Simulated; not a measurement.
# ZrCs2Cl6, BLYP: a self-consistent calculation at fixed positions

Program: an electronic-structure code (development build), plane waves with its own PAW datasets. The cell is strained, with displaced atoms. It was generated, and needn't be a real material.

## Input

Lengths are in Å, energies in eV and positions fractional. Keys for the starting density, mixing and convergence are left out.

```yaml
crystal:
  lattice:
    - [0.025706, 5.29979, 5.294579]
    - [5.09648, 0.179786, 5.140499]
    - [5.080784, 5.130014, 0.195482]
  atoms:
    - { symbol: Zr, position: [0.022487, 0.995372, 0.976863] }
    - { symbol: Cs, position: [0.241553, 0.254974, 0.244964] }
    - { symbol: Cs, position: [0.752771, 0.75412, 0.748621] }
    - { symbol: Cl, position: [0.784557, 0.23667, 0.222533] }
    - { symbol: Cl, position: [0.22363, 0.777806, 0.21121] }
    - { symbol: Cl, position: [0.234203, 0.765011, 0.784119] }
    - { symbol: Cl, position: [0.748209, 0.245267, 0.767398] }
    - { symbol: Cl, position: [0.223283, 0.245395, 0.764118] }
    - { symbol: Cl, position: [0.766617, 0.757364, 0.218188] }
kpoints:
  mp_grid: { grid: [3, 3, 3], shift: [0.5, 0.5, 0.5] }
magnetization:
  spin_polarized: false
scf:
  occupations: { method: gaussian, width: 0.1225 }
  lower_state_search: "off"
hamiltonian:
  pseudopotentials: { kind: paw }
  xc: blyp
basis:
  ecutwfc: 420
```

## Result

- Free energy: -22099.3565 eV per cell, -2455.4841 eV per atom (its zero depends on the PAW datasets)
- Energy extrapolated to zero smearing: -22099.3565 eV per cell
- Valence electrons: 72
- k-points at the start of the run: 14
- Spin: not polarised

Electrons near each atom are the smooth valence density's integral over a sphere (radii in Å: Zr 1.40, Cs 1.40, Cl 1.28). The spheres may overlap, only waves up to 11 Å⁻¹ are summed, and the values aren't ionic charges.

| Atom | Electrons |
|---|---|
| Zr 1 | 10.51 |
| Cs 2 | 6.69 |
| Cs 3 | 6.69 |
| Cl 4 | 6.29 |
| Cl 5 | 6.38 |
| Cl 6 | 6.43 |
| Cl 7 | 6.27 |
| Cl 8 | 6.33 |
| Cl 9 | 6.26 |

Long-wave Fourier components of the smooth valence density, as the integral over the cell of the density times exp(-iG·r), in electrons:

| h k l | d, Å | Re | Im |
|---|---|---|---|
| 1 1 1 | 6.048 | 12.6 | 0.38 |
| 1 0 0 | 6.008 | 14.3 | -1.06 |
| 0 1 0 | 5.773 | 12.0 | 0.07 |
| 0 0 1 | 5.749 | 15.4 | 1.44 |
| 1 0 1 | 5.116 | 8.78 | -2.02 |
| 1 1 0 | 5.111 | 8.37 | -1.67 |
| 0 1 1 | 5.076 | 8.58 | 2.40 |
| 2 1 1 | 3.746 | 7.09 | -4.41 |
| 1 2 1 | 3.616 | 6.65 | 0.54 |
| 1 1 2 | 3.606 | 7.24 | 2.30 |
| 1 -1 0 | 3.600 | 6.77 | -1.44 |
| 1 0 -1 | 3.587 | 6.95 | -1.33 |
| 0 1 -1 | 3.498 | 6.63 | 0.64 |
| 2 2 1 | 3.147 | 6.47 | -0.68 |

This state isn't known to be the ground state.
